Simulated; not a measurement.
# SbRhMn, a composed functional: a self-consistent calculation at fixed positions

Program: an electronic-structure code (development build), plane waves with its own PAW datasets. The cell is strained, with displaced atoms. It was generated, and needn't be a real material.

## Input

Lengths are in Å, energies in eV and positions fractional. Keys for the starting density, mixing and convergence are left out.

```yaml
crystal:
  lattice:
    - [-0.096146, 2.956905, 3.057327]
    - [3.031317, -0.137375, 3.098555]
    - [2.911646, 2.878463, -0.017704]
  atoms:
    - { symbol: Sb, position: [0.985583, 0.003327, 0.998142] }
    - { symbol: Rh, position: [0.258871, 0.235892, 0.278505], spin: 1.0 }
    - { symbol: Mn, position: [0.505977, 0.492151, 0.503586], spin: -4.5 }
kpoints:
  mp_grid: { grid: [3, 3, 3], shift: [0, 0, 0] }
magnetization:
  spin_polarized: true
scf:
  occupations: { method: fermi_dirac }
hamiltonian:
  pseudopotentials: { kind: paw }
  xc: { preset: r2scan0, exx: 0.217 }
basis:
  ecutwfc: 500
```

## Result

The hybrid ran on the mesh above. Its free energy and density were then corrected to a 5×5×5 mesh, by adding the change that an r2SCAN run showed between the two meshes.

- Free energy: -16817.4100 eV per cell, -5605.8033 eV per atom (its zero depends on the PAW datasets)
- Valence electrons: 47
- k-points at the start of the run: 14
- Spin: collinear
- Total spin moment of the cell: about -4.2 μB

Electrons near each atom are the smooth valence density's integral over a sphere (radii in Å: Sb 1.40, Rh 1.40, Mn 1.40). The spheres may overlap, only waves up to 11 Å⁻¹ are summed, and the values aren't ionic charges. The spin moments are the program's own, from other spheres that don't overlap.

| Atom | Electrons | Spin moment, μB |
|---|---|---|
| Sb 1 | 13.31 | 0.07 |
| Rh 2 | 16.72 | -0.09 |
| Mn 3 | 14.15 | -4.21 |

Long-wave Fourier components of the smooth valence density, as its integral over the cell times exp(-iG·r), in electrons:

| h k l | d, Å | Re | Im |
|---|---|---|---|
| 0 1 0 | 3.615 | -0.10 | -13.1 |
| 1 0 0 | 3.551 | -1.96 | -10.9 |
| 0 0 1 | 3.425 | -3.46 | -11.4 |
| 1 1 1 | 3.398 | 0.41 | 12.6 |
| 1 1 0 | 3.086 | 8.48 | 0.39 |
| 0 1 1 | 3.014 | 8.43 | 1.19 |
| 1 0 1 | 2.980 | 8.59 | 2.79 |
| 1 -1 0 | 2.199 | 22.2 | -1.09 |
| 0 1 -1 | 2.164 | 21.7 | 2.36 |
| 1 2 1 | 2.163 | 22.0 | 0.28 |
| 1 0 -1 | 2.149 | 21.8 | 1.30 |
| 2 1 1 | 2.124 | 21.3 | -0.77 |
| 1 1 2 | 2.047 | 20.2 | -1.90 |
| 1 2 0 | 1.877 | -2.39 | 5.69 |

This state isn't known to be the ground state.
